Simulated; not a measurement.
# Ga4Sr4Ca4, r2SCAN: a self-consistent calculation at fixed positions

Program: an electronic-structure code (development build), plane waves with its own PAW datasets. The cell is a known structure type with other elements put in, at an estimated volume, with no exact symmetry. It was generated, and needn't be a real material.

## Input

Lengths are in Å, energies in eV and positions fractional. Keys for the starting density, mixing and convergence are left out.

```yaml
crystal:
  lattice:
    - [8.35226028, 0.00565908, 0.00517916]
    - [0.00345041, 5.08578531, 0.00424558]
    - [0.00585813, 0.00787382, 9.42809865]
  atoms:
    - { symbol: Ga, position: [0.270256, 0.244733, 0.41868] }
    - { symbol: Ga, position: [0.214312, 0.737675, 0.908636] }
    - { symbol: Ga, position: [0.751861, 0.281645, 0.117712] }
    - { symbol: Ga, position: [0.743804, 0.797854, 0.602507] }
    - { symbol: Sr, position: [0.024076, 0.232859, 0.691441] }
    - { symbol: Sr, position: [0.469409, 0.782921, 0.176529] }
    - { symbol: Sr, position: [0.504182, 0.261373, 0.818506] }
    - { symbol: Sr, position: [0.965103, 0.751162, 0.340927] }
    - { symbol: Ca, position: [0.155413, 0.244341, 0.086668] }
    - { symbol: Ca, position: [0.375495, 0.794703, 0.576925] }
    - { symbol: Ca, position: [0.681088, 0.228066, 0.452028] }
    - { symbol: Ca, position: [0.875053, 0.732022, 0.908183] }
kpoints:
  mp_grid: { grid: [2, 4, 2], shift: [0.5, 0.5, 0.5] }
magnetization:
  spin_polarized: false
scf:
  occupations: { method: cold, width: 0.0317 }
  lower_state_search: "off"
hamiltonian:
  pseudopotentials: { kind: paw }
  xc: r2scan
basis:
  ecutwfc: 500
```

## Result

- Free energy: -36671.1971 eV per cell, -3055.9331 eV per atom (its zero depends on the PAW datasets)
- Energy extrapolated to zero smearing: -36671.1962 eV per cell
- Valence electrons: 132
- k-points at the start of the run: 8
- Spin: not polarised

Electrons near each atom are the smooth valence density's integral over a sphere (radii in Å: Ga 1.40, Sr 1.40, Ca 1.40). The spheres may overlap, only waves up to 11 Å⁻¹ are summed, and the values aren't ionic charges.

| Atom | Electrons |
|---|---|
| Ga 1 | 11.87 |
| Ga 2 | 11.97 |
| Ga 3 | 11.82 |
| Ga 4 | 12.05 |
| Sr 5 | 8.02 |
| Sr 6 | 7.97 |
| Sr 7 | 7.98 |
| Sr 8 | 8.00 |
| Ca 9 | 8.39 |
| Ca 10 | 8.42 |
| Ca 11 | 8.46 |
| Ca 12 | 8.41 |

Long-wave Fourier components of the smooth valence density, as its integral over the cell times exp(-iG·r), in electrons:

| h k l | d, Å | Re | Im |
|---|---|---|---|
| 0 0 1 | 9.428 | -2.90 | 2.55 |
| 1 0 0 | 8.352 | 1.96 | 0.27 |
| 1 0 1 | 6.256 | 8.40 | -2.88 |
| 1 0 -1 | 6.248 | 7.23 | -5.83 |
| 0 1 0 | 5.086 | 5.04 | -0.59 |
| 0 0 2 | 4.714 | 14.9 | -2.42 |
| 0 1 1 | 4.479 | -22.8 | 3.72 |
| 0 1 -1 | 4.473 | 6.02 | 0.08 |
| 1 1 0 | 4.346 | -3.36 | 2.52 |
| 1 -1 0 | 4.341 | -2.12 | -2.67 |
| 2 0 0 | 4.176 | -24.7 | 2.35 |
| 1 0 2 | 4.107 | 18.6 | 2.91 |
| 1 0 -2 | 4.103 | -19.8 | -9.63 |
| 1 1 1 | 3.950 | 11.6 | -2.64 |

This state isn't known to be the ground state.
